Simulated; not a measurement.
# HoCuGa3, a composed functional: a self-consistent calculation at fixed positions

Program: an electronic-structure code (development build), plane waves with its own PAW datasets. The cell is a known structure type with other elements put in, then strained and with its atoms displaced. It was generated, and needn't be a real material.

## Input

Lengths are in Å, energies in eV and positions fractional. Keys for the starting density, mixing and convergence are left out.

```yaml
crystal:
  lattice:
    - [-0.021177, 4.049446, 0.043455]
    - [4.075757, -0.021177, 0.057933]
    - [1.956132, 1.96076, -5.047544]
  atoms:
    - { symbol: Ho, position: [0.138238, 0.145183, 0.709737] }
    - { symbol: Cu, position: [0.521245, 0.51806, 0.961994] }
    - { symbol: Ga, position: [0.887315, 0.369017, 0.239481] }
    - { symbol: Ga, position: [0.384449, 0.882509, 0.234215] }
    - { symbol: Ga, position: [0.750154, 0.757979, 0.492105] }
kpoints:
  mp_grid: { grid: [5, 5, 4], shift: [0.0, 0.5, 0.0] }
magnetization:
  spin_polarized: false
scf:
  occupations: { method: fermi_dirac }
  lower_state_search: standard
hamiltonian:
  pseudopotentials: { kind: paw }
  xc: { exchange: r2scan, correlation: pbe }
basis:
  ecutwfc: 500
```

## Result

- Free energy: -29327.8317 eV per cell, -5865.5663 eV per atom (its zero depends on the PAW datasets)
- Energy extrapolated to zero smearing: -29327.6344 eV per cell
- Valence electrons: 79
- k-points at the start of the run: 51
- Spin: not polarised

Electrons near each atom are the smooth valence density's integral over a sphere (radii in Å: Ho 1.40, Cu 1.40, Ga 1.40). The spheres may overlap, only waves up to 11 Å⁻¹ are summed, and the values aren't ionic charges.

| Atom | Electrons |
|---|---|
| Ho 1 | 18.93 |
| Cu 2 | 18.81 |
| Ga 3 | 12.33 |
| Ga 4 | 12.33 |
| Ga 5 | 12.55 |

Long-wave Fourier components of the smooth valence density, as its integral over the cell times exp(-iG·r), in electrons:

| h k l | d, Å | Re | Im |
|---|---|---|---|
| 0 0 1 | 5.096 | 2.93 | -1.88 |
| 0 1 0 | 3.821 | -5.29 | -0.87 |
| 1 0 0 | 3.791 | -5.70 | 0.37 |
| 0 1 1 | 3.747 | -6.74 | -0.38 |
| 1 0 1 | 3.735 | -6.83 | 0.39 |
| 1 -1 0 | 2.888 | 18.5 | 1.87 |
| 1 1 1 | 2.856 | 18.3 | 0.27 |
| 0 1 -1 | 2.646 | -24.3 | -7.94 |
| 1 0 -1 | 2.630 | -24.3 | -8.88 |
| 1 0 2 | 2.575 | -25.3 | 8.45 |
| 0 1 2 | 2.574 | -24.2 | 8.35 |
| 0 0 2 | 2.548 | -6.51 | -1.51 |
| 1 1 0 | 2.530 | 1.03 | -30.9 |
| 1 -1 1 | 2.518 | 1.05 | 29.7 |

This state isn't known to be the ground state.
